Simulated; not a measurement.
# Sb4Nb2, r2SCAN: a self-consistent calculation at fixed positions

Program: an electronic-structure code (development build), plane waves with its own PAW datasets. The cell matches entry 2310580 of the Crystallography Open Database, at 1.026 times its volume per atom.

## Input

Lengths are in Å, energies in eV and positions fractional. Keys for the starting density, mixing and convergence are left out.

```yaml
crystal:
  lattice:
    - [5.16326126, 1.83147266, 0.0]
    - [5.16326126, -1.83147266, 0.0]
    - [4.21100036, 0.0, -7.27313349]
  atoms:
    - { symbol: Sb, position: [0.142, 0.142, 0.973] }
    - { symbol: Sb, position: [0.858, 0.858, 0.027] }
    - { symbol: Nb, position: [0.843, 0.843, 0.696] }
    - { symbol: Nb, position: [0.157, 0.157, 0.304] }
    - { symbol: Sb, position: [0.596, 0.596, 0.607] }
    - { symbol: Sb, position: [0.404, 0.404, 0.393] }
kpoints:
  mp_grid: { grid: [5, 5, 3], shift: [0.0, 0.0, 0.0] }
magnetization:
  spin_polarized: false
scf:
  occupations: { method: fermi_dirac, width: 0.0296 }
  lower_state_search: "off"
hamiltonian:
  pseudopotentials: { kind: paw }
  xc: r2scan
basis:
  ecutwfc: 500
```

## Result

- Free energy: -35125.6107 eV per cell, -5854.2684 eV per atom (its zero depends on the PAW datasets)
- Energy extrapolated to zero smearing: -35125.6099 eV per cell
- Valence electrons: 86
- k-points at the start of the run: 24
- Spin: not polarised

Electrons near each atom are the smooth valence density's integral over a sphere (radii in Å: Sb 1.40, Nb 1.40). The spheres may overlap, only waves up to 11 Å⁻¹ are summed, and the values aren't ionic charges.

| Atom | Electrons |
|---|---|
| Sb 1 | 13.26 |
| Sb 2 | 13.26 |
| Nb 3 | 11.26 |
| Nb 4 | 11.26 |
| Sb 5 | 13.21 |
| Sb 6 | 13.21 |

Long-wave Fourier components of the smooth valence density, as its integral over the cell times exp(-iG·r), in electrons:

| h k l | d, Å | Re | Im |
|---|---|---|---|
| 0 0 1 | 7.273 | -2.17 | 0.00 |
| 1 1 1 | 5.120 | -8.68 | 0.00 |
| 1 1 0 | 4.468 | -4.10 | 0.00 |
| 1 1 2 | 3.952 | 0.18 | 0.00 |
| 0 0 2 | 3.637 | 11.2 | 0.00 |
| 0 1 0 | 3.389 | 4.59 | 0.00 |
| 1 0 0 | 3.389 | 4.59 | 0.00 |
| 1 0 1 | 3.323 | 5.43 | 0.00 |
| 0 1 1 | 3.323 | 5.43 | 0.00 |
| 1 1 -1 | 3.165 | -8.72 | 0.00 |
| 0 1 -1 | 2.870 | 33.2 | 0.00 |
| 1 0 -1 | 2.870 | 33.2 | 0.00 |
| 1 1 3 | 2.798 | 23.4 | 0.00 |
| 0 1 2 | 2.754 | 21.2 | 0.00 |

This state isn't known to be the ground state.
